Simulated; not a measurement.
# Ti8, LDA: a self-consistent calculation at fixed positions

Program: an electronic-structure code (development build), plane waves with its own PAW datasets. The cell matches entry 9008554 of the Crystallography Open Database, at 0.996 times its volume per atom.

## Input

Lengths are in Å, energies in eV and positions fractional. Keys for the starting density, mixing and convergence are left out.

```yaml
crystal:
  lattice:
    - [6.603928, 0.0, 6.603928]
    - [-3.301964, 3.301964, 3.301964]
    - [1.650982, 1.650982, -1.650982]
  atoms:
    - { symbol: Ti, position: [0.0, 0.0, 0.0], spin: 1, spin_axis: [-0.96688, -0.23619, 0.09676] }
    - { symbol: Ti, position: [0.5, 0.5, 0.0], spin: 1, spin_axis: [0.28735, -0.59719, 0.74886] }
    - { symbol: Ti, position: [0.25, 0.75, 0.5], spin: 1, spin_axis: [0.33625, 0.79287, -0.50823] }
    - { symbol: Ti, position: [0.75, 0.25, 0.5], spin: 1, spin_axis: [0.02771, -0.93314, 0.35845] }
    - { symbol: Ti, position: [0.0, 0.5, 0.0], spin: 1, spin_axis: [-0.43509, -0.32001, 0.8416] }
    - { symbol: Ti, position: [0.5, 0.0, 0.0], spin: 1, spin_axis: [-0.96976, -0.24401, 0.00498] }
    - { symbol: Ti, position: [0.25, 0.25, 0.5], spin: 1, spin_axis: [-0.11354, 0.79009, -0.60239] }
    - { symbol: Ti, position: [0.75, 0.75, 0.5], spin: 1, spin_axis: [-0.92549, 0.2382, 0.2945] }
kpoints:
  mp_grid: { grid: [2, 4, 7], shift: [0.0, 0.0, 0.0] }
magnetization:
  noncollinear: true
  spin_orbit: false
scf:
  occupations: { method: fermi_dirac }
hamiltonian:
  pseudopotentials: { kind: paw }
  xc: lda
basis:
  ecutwfc: 420
```

## Result

- Free energy: -19601.2553 eV per cell, -2450.1569 eV per atom (its zero depends on the PAW datasets)
- Energy extrapolated to zero smearing: -19600.9240 eV per cell
- Valence electrons: 96
- k-points at the start of the run: 56
- Spin: spinor wavefunctions, with every site's spin moment under 0.01 μB

Electrons near each atom are the smooth valence density's integral over a sphere (radii in Å: Ti 1.40). The spheres may overlap, only waves up to 11 Å⁻¹ are summed, and the values aren't ionic charges.

| Atom | Electrons |
|---|---|
| Ti 1 | 10.91 |
| Ti 2 | 10.91 |
| Ti 3 | 10.91 |
| Ti 4 | 10.91 |
| Ti 5 | 10.91 |
| Ti 6 | 10.91 |
| Ti 7 | 10.91 |
| Ti 8 | 10.91 |

Long-wave Fourier components of the smooth valence density, as its integral over the cell times exp(-iG·r), in electrons:

| h k l | d, Å | Re | Im |
|---|---|---|---|
| 0 2 -1 | 2.335 | 46.0 | 0.00 |
| 2 0 1 | 2.335 | 46.0 | 0.00 |
| 2 0 -1 | 2.335 | 46.0 | 0.00 |
| 2 2 0 | 2.335 | 46.0 | 0.00 |
| 2 -2 0 | 2.335 | 46.0 | 0.00 |
| 4 0 0 | 2.335 | 46.0 | 0.00 |

This state isn't known to be the ground state.
